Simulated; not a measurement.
# SrF3CoLu2I2O2, a composed functional: a self-consistent calculation at fixed positions

Program: an electronic-structure code (development build), plane waves with its own PAW datasets. The cell is a stack of two films. It was generated, and needn't be a real material.

## Input

Lengths are in Å, energies in eV and positions fractional. Keys for the starting density, mixing and convergence are left out.

```yaml
crystal:
  lattice:
    - [3.946686, 0.029728, 0.065243]
    - [0.029728, 3.949559, -0.009843]
    - [0.22691, -0.034234, 13.547367]
  atoms:
    - { symbol: Sr, position: [0.450759, 0.27464, 0.195898] }
    - { symbol: F, position: [0.03035, 0.219351, 0.088919] }
    - { symbol: F, position: [0.544644, 0.743903, 0.082502] }
    - { symbol: F, position: [0.015038, 0.783887, 0.223425] }
    - { symbol: Co, position: [0.067465, 0.751002, 0.072315] }
    - { symbol: Lu, position: [0.381163, 0.34602, 0.564725] }
    - { symbol: Lu, position: [0.94451, 0.839833, 0.713578] }
    - { symbol: I, position: [0.912653, 0.814859, 0.443646] }
    - { symbol: I, position: [0.434778, 0.297818, 0.830453] }
    - { symbol: O, position: [0.476343, 0.885813, 0.637882] }
    - { symbol: O, position: [0.927605, 0.308393, 0.626411] }
kpoints:
  mp_grid: { grid: [5, 5, 2], shift: [0.5, 0.0, 0.0] }
magnetization:
  spin_polarized: true
scf:
  occupations: { method: fermi_dirac, width: 0.1001 }
hamiltonian:
  pseudopotentials: { kind: paw }
  xc: { exchange: r2scan, correlation: pbe }
total_charge: 1
basis:
  ecutwfc: 500
```

## Result

- Free energy: -56815.9324 eV per cell, -5165.0848 eV per atom (its zero depends on the PAW datasets)
- Energy extrapolated to zero smearing: -56815.9042 eV per cell
- Valence electrons: 143
- k-points at the start of the run: 26
- Spin: collinear
- Total spin moment of the cell: about 2.9 μB

Electrons near each atom are the smooth valence density's integral over a sphere (radii in Å: Sr 1.40, F 0.96, Co 1.39, Lu 1.40, I 1.40, O 0.95). The spheres may overlap, only waves up to 11 Å⁻¹ are summed, and the values aren't ionic charges. The spin moments are the program's own, from other spheres that don't overlap.

| Atom | Electrons | Spin moment, μB |
|---|---|---|
| Sr 1 | 8.00 | 0.00 |
| F 2 | 6.83 | 0.06 |
| F 3 | 6.81 | 0.06 |
| F 4 | 6.74 | 0.06 |
| Co 5 | 16.60 | 2.45 |
| Lu 6 | 23.17 | 0.00 |
| Lu 7 | 22.89 | 0.00 |
| I 8 | 15.16 | 0.01 |
| I 9 | 15.15 | 0.00 |
| O 10 | 5.81 | 0.00 |
| O 11 | 5.84 | 0.00 |

Long-wave Fourier components of the smooth valence density, as its integral over the cell times exp(-iG·r), in electrons:

| h k l | d, Å | Re | Im |
|---|---|---|---|
| 0 0 1 | 13.542 | -12.3 | 20.8 |
| 0 0 2 | 6.771 | 1.03 | -46.8 |
| 0 0 3 | 4.514 | -11.4 | -20.0 |
| 0 1 0 | 3.949 | 4.08 | 12.6 |
| 1 0 0 | 3.945 | 15.9 | -11.2 |
| 1 0 1 | 3.822 | 3.76 | -12.6 |
| 0 1 -1 | 3.797 | -10.6 | 5.93 |
| 0 1 1 | 3.786 | 12.7 | 9.09 |
| 1 0 -1 | 3.754 | 4.51 | 4.34 |
| 1 0 2 | 3.459 | -16.0 | -16.9 |
| 0 1 -2 | 3.419 | -17.2 | -4.77 |
| 0 1 2 | 3.403 | -5.92 | -3.48 |
| 0 0 4 | 3.385 | -6.71 | -14.5 |
| 1 0 -2 | 3.360 | 3.93 | -0.01 |

This state isn't known to be the ground state.
